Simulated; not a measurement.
# O4Yb2H2Eu2Sn2P2, a composed functional: a self-consistent calculation at fixed positions

Program: an electronic-structure code (development build), plane waves with its own PAW datasets. The cell is a stack of two films. It was generated, and needn't be a real material.

## Input

Lengths are in Å, energies in eV and positions fractional. Keys for the starting density, mixing and convergence are left out.

```yaml
crystal:
  lattice:
    - [4.13499, 0.013646, 0.004824]
    - [-0.012524, -3.793554, -0.003581]
    - [0.016632, 0.013453, 14.232993]
  atoms:
    - { symbol: O, position: [0.467083, 0.011437, 0.319443] }
    - { symbol: O, position: [0.033636, 0.525763, 0.263572] }
    - { symbol: Yb, position: [0.225461, 0.033613, 0.18037] }
    - { symbol: Yb, position: [0.733762, 0.531006, 0.042169] }
    - { symbol: O, position: [0.728188, 0.009245, 0.126194] }
    - { symbol: O, position: [0.210723, 0.531282, 0.088791] }
    - { symbol: H, position: [0.695344, 0.027769, 0.320157] }
    - { symbol: H, position: [0.793499, 0.520661, 0.257604] }
    - { symbol: Eu, position: [0.019981, 0.201639, 0.65996] }
    - { symbol: Eu, position: [0.518248, 0.711718, 0.455039] }
    - { symbol: Sn, position: [0.005653, 0.191655, 0.901698] }
    - { symbol: Sn, position: [0.522523, 0.704122, 0.835614] }
    - { symbol: P, position: [0.020097, 0.194155, 0.457036] }
    - { symbol: P, position: [0.50368, 0.687578, 0.653649] }
kpoints:
  mp_grid: { grid: [4, 5, 2], shift: [0.0, 0.5, 0.5] }
magnetization:
  spin_polarized: false
scf:
  occupations: { method: fermi_dirac, width: 0.05 }
  lower_state_search: "off"
hamiltonian:
  pseudopotentials: { kind: paw }
  xc: { exchange: pbe, correlation: none }
basis:
  ecutwfc: 420
```

## Result

- Free energy: -60346.1148 eV per cell, -4310.4368 eV per atom (its zero depends on the PAW datasets)
- Energy extrapolated to zero smearing: -60345.9841 eV per cell
- Valence electrons: 146
- k-points at the start of the run: 20
- Spin: not polarised

Electrons near each atom are the smooth valence density's integral over a sphere (radii in Å: O 0.95, Yb 1.40, H 0.66, Eu 1.40, Sn 1.40, P 1.39). The spheres may overlap, only waves up to 11 Å⁻¹ are summed, and the values aren't ionic charges.

| Atom | Electrons |
|---|---|
| O 1 | 5.89 |
| O 2 | 5.79 |
| Yb 3 | 22.21 |
| Yb 4 | 22.42 |
| O 5 | 5.76 |
| O 6 | 5.75 |
| H 7 | 1.14 |
| H 8 | 1.00 |
| Eu 9 | 14.81 |
| Eu 10 | 14.83 |
| Sn 11 | 12.44 |
| Sn 12 | 12.36 |
| P 13 | 4.54 |
| P 14 | 4.72 |

Long-wave Fourier components of the smooth valence density, as its integral over the cell times exp(-iG·r), in electrons:

| h k l | d, Å | Re | Im |
|---|---|---|---|
| 0 0 1 | 14.233 | 24.4 | -16.5 |
| 0 0 2 | 7.117 | 3.19 | -17.5 |
| 0 0 3 | 4.744 | -11.1 | -9.52 |
| 1 0 0 | 4.135 | 1.75 | 0.02 |
| 1 0 1 | 3.973 | -2.61 | 14.6 |
| 1 0 -1 | 3.968 | 20.0 | 5.50 |
| 0 1 0 | 3.793 | 1.39 | 1.14 |
| 0 1 -1 | 3.667 | -15.5 | 6.01 |
| 0 1 1 | 3.664 | -5.40 | -13.5 |
| 1 0 2 | 3.579 | -14.0 | 9.99 |
| 1 0 -2 | 3.572 | -1.78 | 42.0 |
| 0 0 4 | 3.558 | -13.6 | 11.2 |
| 0 1 -2 | 3.350 | -14.8 | 12.5 |
| 0 1 2 | 3.345 | -37.7 | 4.66 |

This state isn't known to be the ground state.
